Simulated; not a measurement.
# C, PBE: a self-consistent calculation at fixed positions

Program: an electronic-structure code (development build), plane waves with its own PAW datasets. The system is an isolated atom, molecule or cluster in a periodic box.

## Input

Lengths are in Å, energies in eV and positions fractional. Keys for the starting density, mixing and convergence are left out.

```yaml
crystal:
  lattice:
    - [8.171405, 0.0, 0.0]
    - [0.0, 5.921918, 0.0]
    - [0.0, 0.0, 5.917793]
  atoms:
    - { symbol: C, position: [0.041395, 0.952537, 0.616112] }
kpoints:
  mp_grid: { grid: [1, 1, 1], shift: [0.0, 0.0, 0.0] }
magnetization:
  spin_polarized: false
scf:
  occupations: { method: fermi_dirac }
  lower_state_search: "off"
hamiltonian:
  pseudopotentials: { kind: paw }
  xc: pbe
basis:
  ecutwfc: 420
```

## Result

- Free energy: -242.0576 eV per cell, -242.0576 eV per atom (its zero depends on the PAW datasets)
- Energy extrapolated to zero smearing: -241.8669 eV per cell
- Valence electrons: 4
- k-points at the start of the run: 1
- Spin: not polarised

Electrons near each atom are the smooth valence density's integral over a sphere (radii in Å: C 1.06). The spheres may overlap, only waves up to 11 Å⁻¹ are summed, and the values aren't ionic charges.

| Atom | Electrons |
|---|---|
| C 1 | 2.86 |

Long-wave Fourier components of the smooth valence density, as its integral over the cell times exp(-iG·r), in electrons:

| h k l | d, Å | Re | Im |
|---|---|---|---|
| 1 0 0 | 8.171 | 3.50 | -0.93 |
| 0 1 0 | 5.922 | 3.20 | 0.98 |
| 0 0 1 | 5.918 | -2.49 | 2.23 |
| 1 1 0 | 4.795 | 3.05 | 0.12 |
| 1 -1 0 | 4.795 | 2.59 | -1.61 |
| 1 0 1 | 4.793 | -1.67 | 2.55 |
| 1 0 -1 | 4.793 | -2.72 | -1.38 |
| 0 1 1 | 4.186 | -2.57 | 1.18 |
| 0 1 -1 | 4.186 | -1.46 | -2.42 |
| 2 0 0 | 4.086 | 2.38 | -1.37 |
| 1 1 1 | 3.726 | -2.00 | 1.65 |
| 1 1 -1 | 3.726 | -1.87 | -1.80 |
| 1 -1 1 | 3.726 | -0.72 | 2.49 |
| 1 -1 -1 | 3.726 | -2.55 | -0.44 |

This state isn't known to be the ground state.
